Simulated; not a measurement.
# LiGe6Ni6, r2SCAN +U: a self-consistent calculation at fixed positions

Program: an electronic-structure code (development build), plane waves with its own PAW datasets. The cell is a known structure type with other elements put in, at an estimated volume. It was generated, and needn't be a real material.

## Input

Lengths are in Å, energies in eV and positions fractional. Keys for the starting density, mixing and convergence are left out.

```yaml
crystal:
  lattice:
    - [2.469459, 4.277225, 0.0]
    - [-2.469459, 4.277225, 0.0]
    - [0.0, 0.0, 7.914477]
  atoms:
    - { symbol: Li, position: [0.0, 0.0, 0.0] }
    - { symbol: Ge, position: [0.3333, 0.3334, 0.5] }
    - { symbol: Ge, position: [0.6666, 0.6667, 0.5] }
    - { symbol: Ge, position: [0.3333, 0.3334, 0.0] }
    - { symbol: Ge, position: [0.6666, 0.6667, 0.0] }
    - { symbol: Ge, position: [0.0, 0.0, 0.345] }
    - { symbol: Ge, position: [0.0, 0.0, 0.655] }
    - { symbol: Ni, position: [0.5, 0.5, 0.2489] }
    - { symbol: Ni, position: [0.5, 0.0, 0.2489] }
    - { symbol: Ni, position: [0.0, 0.5, 0.2489] }
    - { symbol: Ni, position: [0.0, 0.5, 0.7511] }
    - { symbol: Ni, position: [0.5, 0.0, 0.7511] }
    - { symbol: Ni, position: [0.5, 0.5, 0.7511] }
kpoints:
  mp_grid: { grid: [4, 4, 3], shift: [0.0, 0.0, 0.5] }
magnetization:
  spin_polarized: false
scf:
  occupations: { method: fermi_dirac }
  lower_state_search: "off"
hamiltonian:
  pseudopotentials: { kind: paw }
  xc: r2scan
  hubbard:
    projectors: all-electron-ortho-atomic
    sites: [{ species: Ni, l: d, u_eff: 5.03 }]
basis:
  ecutwfc: 500
```

## Result

- Free energy: -61084.1080 eV per cell, -4698.7775 eV per atom (its zero depends on the PAW datasets)
- Energy extrapolated to zero smearing: -61084.0595 eV per cell
- Valence electrons: 195
- k-points at the start of the run: 14
- Spin: not polarised

Electrons near each atom are the smooth valence density's integral over a sphere (radii in Å: Li 1.40, Ge 1.40, Ni 1.38). The spheres may overlap, only waves up to 11 Å⁻¹ are summed, and the values aren't ionic charges.

| Atom | Electrons |
|---|---|
| Li 1 | 2.70 |
| Ge 2 | 13.25 |
| Ge 3 | 13.25 |
| Ge 4 | 13.18 |
| Ge 5 | 13.18 |
| Ge 6 | 13.10 |
| Ge 7 | 13.10 |
| Ni 8 | 18.21 |
| Ni 9 | 18.22 |
| Ni 10 | 18.22 |
| Ni 11 | 18.22 |
| Ni 12 | 18.22 |
| Ni 13 | 18.21 |

Eigenvalues of the Hubbard occupation matrices (for one spin):

- Ni 8 3d: 0.86 0.88 0.91 0.94 0.95
- Ni 9 3d: 0.86 0.88 0.91 0.94 0.95
- Ni 10 3d: 0.86 0.88 0.91 0.94 0.95
- Ni 11 3d: 0.86 0.88 0.91 0.94 0.95
- Ni 12 3d: 0.86 0.88 0.91 0.94 0.95
- Ni 13 3d: 0.86 0.88 0.91 0.94 0.95

Long-wave Fourier components of the smooth valence density, as its integral over the cell times exp(-iG·r), in electrons:

| h k l | d, Å | Re | Im |
|---|---|---|---|
| 0 0 1 | 7.915 | -11.3 | 0.00 |
| 0 1 0 | 4.277 | -29.0 | 0.01 |
| 1 0 0 | 4.277 | -29.0 | -0.01 |
| 1 1 0 | 4.277 | -29.0 | 0.00 |
| 0 0 2 | 3.957 | -53.6 | 0.00 |
| 0 1 1 | 3.763 | -10.3 | 0.00 |
| 0 1 -1 | 3.763 | -10.3 | 0.00 |
| 1 0 1 | 3.763 | -10.3 | 0.00 |
| 1 0 -1 | 3.763 | -10.3 | 0.00 |
| 1 1 1 | 3.763 | -10.3 | 0.00 |
| 1 1 -1 | 3.763 | -10.3 | 0.00 |
| 0 1 2 | 2.905 | 2.96 | 0.01 |
| 0 1 -2 | 2.905 | 2.96 | 0.01 |
| 1 0 2 | 2.905 | 2.96 | -0.01 |

This state isn't known to be the ground state.
